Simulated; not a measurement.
# Bi3O10Pt2Na, r2SCAN: a self-consistent calculation at fixed positions

Program: an electronic-structure code (development build), plane waves with its own PAW datasets. The cell is a known structure type with other elements put in, at an estimated volume, with no exact symmetry. It was generated, and needn't be a real material.

## Input

Lengths are in Å, energies in eV and positions fractional. Keys for the starting density, mixing and convergence are left out.

```yaml
crystal:
  lattice:
    - [7.145573, 0.0, 0.0]
    - [-2.223169, 4.575846, 5.132248]
    - [0.538815, -2.175679, 5.132248]
  atoms:
    - { symbol: Bi, position: [0.8529, 0.2718, 0.3341] }
    - { symbol: O, position: [0.33, 0.793, 0.53] }
    - { symbol: Bi, position: [0.999, 0.995, 0.999] }
    - { symbol: O, position: [0.908, 0.642, 0.886] }
    - { symbol: O, position: [0.716, 0.949, 0.22] }
    - { symbol: Pt, position: [0.0816, 0.6136, 0.6496] }
    - { symbol: O, position: [0.424, 0.573, 0.207] }
    - { symbol: O, position: [0.553, 0.242, 0.563] }
    - { symbol: O, position: [0.005, 0.332, 0.771] }
    - { symbol: Na, position: [0.47, 0.925, 0.96] }
    - { symbol: O, position: [0.115, 0.092, 0.368] }
    - { symbol: O, position: [0.985, 0.678, 0.38] }
    - { symbol: Pt, position: [0.3906, 0.31, 0.2827] }
    - { symbol: Bi, position: [0.6188, 0.665, 0.587] }
    - { symbol: O, position: [0.444, 0.255, 0.054] }
    - { symbol: O, position: [0.714, 0.972, 0.692] }
kpoints:
  mp_grid: { grid: [3, 3, 4], shift: [0.0, 0.5, 0.0] }
magnetization:
  spin_polarized: false
scf:
  occupations: { method: fermi_dirac, width: 0.0116 }
  lower_state_search: "off"
hamiltonian:
  pseudopotentials: { kind: paw }
  xc: r2scan
basis:
  ecutwfc: 500
```

## Result

- Free energy: -69458.6910 eV per cell, -4341.1682 eV per atom (its zero depends on the PAW datasets)
- Energy extrapolated to zero smearing: -69458.6885 eV per cell
- Valence electrons: 150
- k-points at the start of the run: 19
- Spin: not polarised

Electrons near each atom are the smooth valence density's integral over a sphere (radii in Å: Bi 1.40, O 0.95, Pt 1.40, Na 1.40). The spheres may overlap, only waves up to 11 Å⁻¹ are summed, and the values aren't ionic charges.

| Atom | Electrons |
|---|---|
| Bi 1 | 12.57 |
| O 2 | 5.75 |
| Bi 3 | 12.60 |
| O 4 | 5.65 |
| O 5 | 5.68 |
| Pt 6 | 18.82 |
| O 7 | 5.80 |
| O 8 | 5.58 |
| O 9 | 5.79 |
| Na 10 | 8.52 |
| O 11 | 5.59 |
| O 12 | 5.87 |
| Pt 13 | 18.94 |
| Bi 14 | 12.53 |
| O 15 | 6.17 |
| O 16 | 5.63 |

Long-wave Fourier components of the smooth valence density, as its integral over the cell times exp(-iG·r), in electrons:

| h k l | d, Å | Re | Im |
|---|---|---|---|
| 1 0 0 | 6.600 | 3.73 | 2.71 |
| 0 1 0 | 6.216 | -2.15 | -0.99 |
| 1 -1 0 | 5.710 | 2.42 | 0.84 |
| 0 1 1 | 5.132 | -8.24 | -10.2 |
| 0 0 1 | 5.039 | -15.6 | -7.36 |
| 1 0 1 | 4.569 | -4.91 | 12.0 |
| 1 -1 -1 | 4.182 | 14.0 | 21.7 |
| 1 1 1 | 3.933 | 3.13 | -14.1 |
| 1 1 0 | 3.863 | -4.26 | 15.6 |
| 1 0 -1 | 3.609 | 5.60 | -14.2 |
| 2 -1 0 | 3.506 | -28.6 | -3.27 |
| 1 -1 1 | 3.473 | 7.55 | -20.9 |
| 0 2 1 | 3.365 | 37.0 | 26.3 |
| 1 -2 -1 | 3.345 | -2.07 | 4.12 |

This state isn't known to be the ground state.
